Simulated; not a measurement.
# YTl2Al2, RPBE: a self-consistent calculation at fixed positions

Program: an electronic-structure code (development build), plane waves with its own PAW datasets. The cell is a known structure type with other elements put in, then strained and with its atoms displaced. It was generated, and needn't be a real material.

## Input

Lengths are in Å, energies in eV and positions fractional. Keys for the starting density, mixing and convergence are left out.

```yaml
crystal:
  lattice:
    - [4.553269, 0.007649, 0.003482]
    - [-2.27001, 3.891761, 0.002516]
    - [0.005547, 0.00783, 7.195124]
  atoms:
    - { symbol: "Y", position: [0.05544, 0.003195, 0.040342] }
    - { symbol: Tl, position: [0.364599, 0.677426, 0.253675] }
    - { symbol: Tl, position: [0.677043, 0.356343, 0.752739] }
    - { symbol: Al, position: [0.337201, 0.65334, 0.659024] }
    - { symbol: Al, position: [0.67856, 0.372853, 0.366487] }
kpoints:
  mp_grid: { grid: [5, 5, 3], shift: [0.5, 0.0, 0.0] }
magnetization:
  spin_polarized: false
scf:
  occupations: { method: fermi_dirac, width: 0.0292 }
  lower_state_search: "off"
hamiltonian:
  pseudopotentials: { kind: paw }
  xc: rpbe
basis:
  ecutwfc: 420
```

## Result

- Free energy: -27853.7667 eV per cell, -5570.7533 eV per atom (its zero depends on the PAW datasets)
- Energy extrapolated to zero smearing: -27853.7643 eV per cell
- Valence electrons: 43
- k-points at the start of the run: 38
- Spin: not polarised

Electrons near each atom are the smooth valence density's integral over a sphere (radii in Å: Y 1.40, Tl 1.40, Al 1.40). The spheres may overlap, only waves up to 11 Å⁻¹ are summed, and the values aren't ionic charges.

| Atom | Electrons |
|---|---|
| Y 1 | 8.81 |
| Tl 2 | 11.60 |
| Tl 3 | 11.53 |
| Al 4 | 1.94 |
| Al 5 | 1.98 |

Long-wave Fourier components of the smooth valence density, as its integral over the cell times exp(-iG·r), in electrons:

| h k l | d, Å | Re | Im |
|---|---|---|---|
| 0 0 1 | 7.195 | 6.26 | -2.12 |
| 1 0 0 | 3.937 | -4.43 | -0.99 |
| 1 -1 0 | 3.925 | -1.63 | -2.06 |
| 0 1 0 | 3.896 | -3.97 | 0.97 |
| 0 0 2 | 3.598 | -11.5 | -2.34 |
| 1 0 1 | 3.457 | -6.59 | -1.64 |
| 1 0 -1 | 3.450 | 18.4 | -2.08 |
| 1 -1 1 | 3.446 | 18.6 | -3.91 |
| 1 -1 -1 | 3.446 | -7.02 | -0.22 |
| 0 1 1 | 3.429 | 18.6 | -3.23 |
| 0 1 -1 | 3.423 | -6.00 | 2.53 |
| 1 0 2 | 2.659 | 9.25 | -4.48 |
| 1 0 -2 | 2.652 | 11.3 | 0.23 |
| 1 -1 2 | 2.652 | 8.15 | -3.65 |

This state isn't known to be the ground state.
